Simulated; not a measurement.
# Ir3PrB2, PBE: a self-consistent calculation at fixed positions

Program: an electronic-structure code (development build), plane waves with its own PAW datasets. The cell is strained, with displaced atoms. It was generated, and needn't be a real material.

## Input

Lengths are in Å, energies in eV and positions fractional. Keys for the starting density, mixing and convergence are left out.

```yaml
crystal:
  lattice:
    - [2.784587, 4.821772, -0.099478]
    - [-2.835313, 4.851059, -0.103094]
    - [0.002036, -0.06586, 3.240262]
  atoms:
    - { symbol: Ir, position: [0.480638, 0.544447, 0.510738] }
    - { symbol: Ir, position: [0.510201, 0.010497, 0.510612] }
    - { symbol: Ir, position: [0.026837, 0.517901, 0.500775] }
    - { symbol: Pr, position: [0.999018, 0.99615, 0.026968] }
    - { symbol: B, position: [0.331496, 0.331751, 0.017297] }
    - { symbol: B, position: [0.685812, 0.655711, 0.006671] }
kpoints:
  mp_grid: { grid: [4, 4, 6], shift: [0.5, 0.5, 0.5] }
magnetization:
  spin_polarized: false
scf:
  occupations: { method: fermi_dirac }
  lower_state_search: "off"
hamiltonian:
  pseudopotentials: { kind: paw }
  xc: pbe
basis:
  ecutwfc: 420
```

## Result

- Free energy: -43055.2305 eV per cell, -7175.8718 eV per atom (its zero depends on the PAW datasets)
- Energy extrapolated to zero smearing: -43055.0208 eV per cell
- Valence electrons: 70
- k-points at the start of the run: 48
- Spin: not polarised

Electrons near each atom are the smooth valence density's integral over a sphere (radii in Å: Ir 1.40, Pr 1.40, B 1.15). The spheres may overlap, only waves up to 11 Å⁻¹ are summed, and the values aren't ionic charges.

| Atom | Electrons |
|---|---|
| Ir 1 | 16.13 |
| Ir 2 | 16.09 |
| Ir 3 | 16.21 |
| Pr 4 | 10.47 |
| B 5 | 2.97 |
| B 6 | 2.87 |

Long-wave Fourier components of the smooth valence density, as the integral over the cell of the density times exp(-iG·r), in electrons:

| h k l | d, Å | Re | Im |
|---|---|---|---|
| 0 1 0 | 4.880 | -6.30 | 4.57 |
| 1 0 0 | 4.837 | -6.58 | -2.94 |
| 1 1 0 | 4.833 | -6.42 | 3.74 |
| 0 0 1 | 3.238 | -22.8 | 0.19 |
| 1 -1 0 | 2.810 | -2.81 | 3.76 |
| 1 2 0 | 2.808 | -1.69 | 2.65 |
| 2 1 0 | 2.783 | -1.35 | 2.66 |
| 1 1 -1 | 2.743 | 12.1 | -1.35 |
| 0 1 -1 | 2.726 | 12.3 | -2.08 |
| 1 0 -1 | 2.716 | 12.6 | 4.00 |
| 0 1 1 | 2.672 | 11.6 | -3.48 |
| 1 0 1 | 2.666 | 12.3 | 0.22 |
| 1 1 1 | 2.640 | 11.7 | -2.72 |
| 0 2 0 | 2.440 | 25.0 | -6.73 |

This state isn't known to be the ground state. Spin polarisation was switched off, and a magnetic state may lie much lower.
